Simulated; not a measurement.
# Y2Rh4, a composed functional: a self-consistent calculation at fixed positions

Program: an electronic-structure code (development build), plane waves with its own PAW datasets. The cell is a known structure type with other elements put in, at an estimated volume. It was generated, and needn't be a real material.

## Input

Lengths are in Å, energies in eV and positions fractional. Keys for the starting density, mixing and convergence are left out.

```yaml
crystal:
  lattice:
    - [0.0, 3.97875726, 3.97875726]
    - [3.97875726, 0.0, 3.97875726]
    - [3.97875726, 3.97875726, 0.0]
  atoms:
    - { symbol: "Y", position: [0.0, 0.0, 0.0] }
    - { symbol: "Y", position: [0.25, 0.25, 0.25] }
    - { symbol: Rh, position: [0.625, 0.625, 0.625] }
    - { symbol: Rh, position: [0.125, 0.625, 0.625] }
    - { symbol: Rh, position: [0.625, 0.625, 0.125] }
    - { symbol: Rh, position: [0.625, 0.125, 0.625] }
kpoints:
  mp_grid: { grid: [4, 4, 4], shift: [0.0, 0.0, 0.0] }
magnetization:
  spin_polarized: false
scf:
  occupations: { method: fermi_dirac }
  lower_state_search: "off"
hamiltonian:
  pseudopotentials: { kind: paw }
  xc: { exchange: { rpw86: 0.69, rpbe: 0.31 }, correlation: lyp }
basis:
  ecutwfc: 420
```

## Result

- Free energy: -33487.1257 eV per cell, -5581.1876 eV per atom (its zero depends on the PAW datasets)
- Energy extrapolated to zero smearing: -33487.0213 eV per cell
- Valence electrons: 90
- k-points at the start of the run: 8
- Spin: not polarised

Electrons near each atom are the smooth valence density's integral over a sphere (radii in Å: Y 1.40, Rh 1.40). The spheres may overlap, only waves up to 11 Å⁻¹ are summed, and the values aren't ionic charges.

| Atom | Electrons |
|---|---|
| Y 1 | 8.79 |
| Y 2 | 8.79 |
| Rh 3 | 16.10 |
| Rh 4 | 16.10 |
| Rh 5 | 16.10 |
| Rh 6 | 16.10 |

Long-wave Fourier components of the smooth valence density, as its integral over the cell times exp(-iG·r), in electrons:

| h k l | d, Å | Re | Im |
|---|---|---|---|
| 0 1 0 | 4.594 | -12.0 | 12.0 |
| 1 0 0 | 4.594 | -12.0 | 12.0 |
| 1 1 1 | 4.594 | -12.0 | -12.0 |
| 0 0 1 | 4.594 | -12.0 | 12.0 |
| 0 1 -1 | 2.813 | 9.52 | 0.00 |
| 1 0 -1 | 2.813 | 9.52 | 0.00 |
| 1 1 2 | 2.813 | 9.52 | 0.00 |
| 1 2 1 | 2.813 | 9.52 | 0.00 |
| 1 -1 0 | 2.813 | 9.52 | 0.00 |
| 2 1 1 | 2.813 | 9.52 | 0.00 |
| 0 1 2 | 2.399 | 16.0 | 16.0 |
| 0 2 1 | 2.399 | 16.0 | 16.0 |
| 1 0 2 | 2.399 | 16.0 | 16.0 |
| 1 1 -1 | 2.399 | 16.0 | -16.0 |

This state isn't known to be the ground state.
